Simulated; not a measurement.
# Cl2C6Pr4, r2SCAN: a self-consistent calculation at fixed positions

Program: an electronic-structure code (development build), plane waves with its own PAW datasets. The cell is a known structure type with other elements put in, at an estimated volume. It was generated, and needn't be a real material.

## Input

Lengths are in Å, energies in eV and positions fractional. Keys for the starting density, mixing and convergence are left out.

```yaml
crystal:
  lattice:
    - [3.964273, 0.0, 0.0]
    - [-1.982137, 3.433163, 0.0]
    - [0.0, 0.0, 15.68079]
  atoms:
    - { symbol: Cl, position: [0.0, 0.0, 0.5] }
    - { symbol: Cl, position: [0.0, 0.0, 0.0] }
    - { symbol: C, position: [0.6688, 0.8344, 0.25] }
    - { symbol: C, position: [0.8344, 0.6688, 0.75] }
    - { symbol: C, position: [0.1656, 0.8344, 0.25] }
    - { symbol: C, position: [0.3312, 0.1656, 0.75] }
    - { symbol: C, position: [0.1656, 0.3312, 0.25] }
    - { symbol: C, position: [0.8344, 0.1656, 0.75] }
    - { symbol: Pr, position: [0.6667, 0.3333, 0.37005] }
    - { symbol: Pr, position: [0.3334, 0.6667, 0.87005] }
    - { symbol: Pr, position: [0.6667, 0.3333, 0.12995] }
    - { symbol: Pr, position: [0.3333, 0.6666, 0.62995] }
kpoints:
  mp_grid: { grid: [5, 5, 2], shift: [0.0, 0.0, 0.5] }
magnetization:
  spin_polarized: false
scf:
  occupations: { method: fermi_dirac }
  lower_state_search: standard
hamiltonian:
  pseudopotentials: { kind: paw }
  xc: r2scan
basis:
  ecutwfc: 500
```

## Result

- Free energy: -31463.0629 eV per cell, -2621.9219 eV per atom (its zero depends on the PAW datasets)
- Energy extrapolated to zero smearing: -31462.5335 eV per cell
- Valence electrons: 90
- k-points at the start of the run: 15
- Spin: not polarised

Electrons near each atom are the smooth valence density's integral over a sphere (radii in Å: Cl 1.28, C 1.06, Pr 1.40). The spheres may overlap, only waves up to 11 Å⁻¹ are summed, and the values aren't ionic charges.

| Atom | Electrons |
|---|---|
| Cl 1 | 6.28 |
| Cl 2 | 6.28 |
| C 3 | 3.50 |
| C 4 | 3.50 |
| C 5 | 3.50 |
| C 6 | 3.50 |
| C 7 | 3.50 |
| C 8 | 3.50 |
| Pr 9 | 10.44 |
| Pr 10 | 10.44 |
| Pr 11 | 10.44 |
| Pr 12 | 10.44 |

Long-wave Fourier components of the smooth valence density, as its integral over the cell times exp(-iG·r), in electrons:

| h k l | d, Å | Re | Im |
|---|---|---|---|
| 0 0 2 | 7.840 | -12.7 | 0.00 |
| 0 0 4 | 3.920 | -3.88 | 0.00 |
| 0 1 0 | 3.433 | -2.33 | 0.00 |
| 1 0 0 | 3.433 | -2.33 | 0.00 |
| 1 -1 0 | 3.433 | -2.33 | 0.00 |
| 0 1 1 | 3.354 | -12.0 | 0.00 |
| 0 1 -1 | 3.354 | 12.0 | 0.00 |
| 1 0 1 | 3.354 | 12.0 | 0.00 |
| 1 0 -1 | 3.354 | -12.0 | 0.00 |
| 1 -1 1 | 3.354 | -12.0 | 0.01 |
| 1 -1 -1 | 3.354 | 12.0 | -0.01 |
| 0 1 2 | 3.145 | 5.72 | 0.00 |
| 0 1 -2 | 3.145 | 5.72 | 0.00 |
| 1 0 2 | 3.145 | 5.72 | 0.00 |

This state isn't known to be the ground state.
